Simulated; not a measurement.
# YRbS2, r2SCAN: a self-consistent calculation at fixed positions

Program: an electronic-structure code (development build), plane waves with its own PAW datasets. The cell is strained, with displaced atoms. It was generated, and needn't be a real material.

## Input

Lengths are in Å, energies in eV and positions fractional. Keys for the starting density, mixing and convergence are left out.

```yaml
crystal:
  lattice:
    - [4.081988, -0.009446, 0.094293]
    - [-2.049174, 3.589513, 0.051465]
    - [-1.866323, 1.413874, 7.722309]
  atoms:
    - { symbol: "Y", position: [0.509122, 0.514135, 0.486594] }
    - { symbol: Rb, position: [0.0174, 0.994063, 0.997853] }
    - { symbol: S, position: [0.232545, 0.779613, 0.692572] }
    - { symbol: S, position: [0.770385, 0.21182, 0.314907] }
kpoints:
  mp_grid: { grid: [5, 5, 3], shift: [0.0, 0.0, 0.5] }
magnetization:
  spin_polarized: false
scf:
  occupations: { method: fermi_dirac }
  lower_state_search: "off"
hamiltonian:
  pseudopotentials: { kind: paw }
  xc: r2scan
basis:
  ecutwfc: 500
```

## Result

- Free energy: -8957.7976 eV per cell, -2239.4494 eV per atom (its zero depends on the PAW datasets)
- Energy extrapolated to zero smearing: -8957.7976 eV per cell
- Valence electrons: 32
- k-points at the start of the run: 38
- Spin: not polarised

Electrons near each atom are the smooth valence density's integral over a sphere (radii in Å: Y 1.40, Rb 1.40, S 1.32). The spheres may overlap, only waves up to 11 Å⁻¹ are summed, and the values aren't ionic charges.

| Atom | Electrons |
|---|---|
| Y 1 | 8.76 |
| Rb 2 | 7.48 |
| S 3 | 5.36 |
| S 4 | 5.45 |

Long-wave Fourier components of the smooth valence density, as the integral over the cell of the density times exp(-iG·r), in electrons:

| h k l | d, Å | Re | Im |
|---|---|---|---|
| 0 0 1 | 7.722 | -5.79 | -0.54 |
| 0 0 2 | 3.861 | 6.39 | 1.50 |
| 1 0 0 | 3.530 | -0.26 | -0.19 |
| 0 1 0 | 3.509 | 0.44 | 0.76 |
| 1 -1 -1 | 3.506 | -0.76 | -0.49 |
| 0 1 1 | 3.476 | 4.26 | 0.18 |
| 1 -1 0 | 3.410 | 4.48 | -0.30 |
| 1 0 -1 | 3.319 | 4.29 | -1.49 |
| 1 0 1 | 3.111 | 14.9 | -0.45 |
| 1 -1 -2 | 3.012 | 14.3 | -1.37 |
| 0 1 -1 | 2.973 | 13.6 | -0.54 |
| 0 1 2 | 2.912 | 1.68 | -0.19 |
| 1 -1 1 | 2.837 | 2.15 | -1.27 |
| 1 0 -2 | 2.723 | 1.76 | 0.66 |

This state isn't known to be the ground state.
